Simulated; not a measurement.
# La4Ir4Si4, PBE: a self-consistent calculation at fixed positions

Program: an electronic-structure code (development build), plane waves with its own PAW datasets. The cell matches entry 2107015 of the Crystallography Open Database, at 1.028 times its volume per atom.

## Input

Lengths are in Å, energies in eV and positions fractional. Keys for the starting density, mixing and convergence are left out.

```yaml
crystal:
  lattice:
    - [6.422362, 0.0, 0.0]
    - [0.0, 6.422362, 0.0]
    - [0.0, 0.0, 6.422362]
  atoms:
    - { symbol: La, position: [0.1325, 0.1325, 0.1325] }
    - { symbol: La, position: [0.3675, 0.8675, 0.6325] }
    - { symbol: La, position: [0.6325, 0.3675, 0.8675] }
    - { symbol: La, position: [0.8675, 0.6325, 0.3675] }
    - { symbol: Ir, position: [0.423, 0.423, 0.423] }
    - { symbol: Ir, position: [0.077, 0.577, 0.923] }
    - { symbol: Ir, position: [0.923, 0.077, 0.577] }
    - { symbol: Ir, position: [0.577, 0.923, 0.077] }
    - { symbol: Si, position: [0.839, 0.839, 0.839] }
    - { symbol: Si, position: [0.661, 0.161, 0.339] }
    - { symbol: Si, position: [0.339, 0.661, 0.161] }
    - { symbol: Si, position: [0.161, 0.339, 0.661] }
kpoints:
  mp_grid: { grid: [3, 3, 3], shift: [0.5, 0.5, 0.5] }
magnetization:
  spin_polarized: false
scf:
  occupations: { method: fermi_dirac }
  lower_state_search: "off"
hamiltonian:
  pseudopotentials: { kind: paw }
  xc: pbe
basis:
  ecutwfc: 420
```

## Result

- Free energy: -75296.7724 eV per cell, -6274.7310 eV per atom (its zero depends on the PAW datasets)
- Energy extrapolated to zero smearing: -75296.7165 eV per cell
- Valence electrons: 128
- k-points at the start of the run: 4
- Spin: not polarised

Electrons near each atom are the smooth valence density's integral over a sphere (radii in Å: La 1.40, Ir 1.40, Si 1.40). The spheres may overlap, only waves up to 11 Å⁻¹ are summed, and the values aren't ionic charges.

| Atom | Electrons |
|---|---|
| La 1 | 8.19 |
| La 2 | 8.19 |
| La 3 | 8.19 |
| La 4 | 8.19 |
| Ir 5 | 16.22 |
| Ir 6 | 16.22 |
| Ir 7 | 16.22 |
| Ir 8 | 16.22 |
| Si 9 | 3.87 |
| Si 10 | 3.87 |
| Si 11 | 3.87 |
| Si 12 | 3.87 |

Long-wave Fourier components of the smooth valence density, as its integral over the cell times exp(-iG·r), in electrons:

| h k l | d, Å | Re | Im |
|---|---|---|---|
| 0 1 1 | 4.541 | 0.00 | 12.9 |
| 0 1 -1 | 4.541 | 0.00 | 12.9 |
| 1 0 1 | 4.541 | 0.00 | 12.9 |
| 1 0 -1 | 4.541 | 0.00 | -12.9 |
| 1 1 0 | 4.541 | 0.00 | 12.9 |
| 1 -1 0 | 4.541 | 0.00 | 12.9 |
| 1 1 1 | 3.708 | -25.5 | 9.26 |
| 1 1 -1 | 3.708 | -25.5 | -9.26 |
| 1 -1 1 | 3.708 | -25.5 | -9.26 |
| 1 -1 -1 | 3.708 | -25.5 | 9.26 |
| 0 0 2 | 3.211 | 20.3 | 0.00 |
| 0 2 0 | 3.211 | 20.3 | 0.00 |
| 2 0 0 | 3.211 | 20.3 | 0.00 |
| 0 1 2 | 2.872 | 0.00 | -35.9 |

This state isn't known to be the ground state.
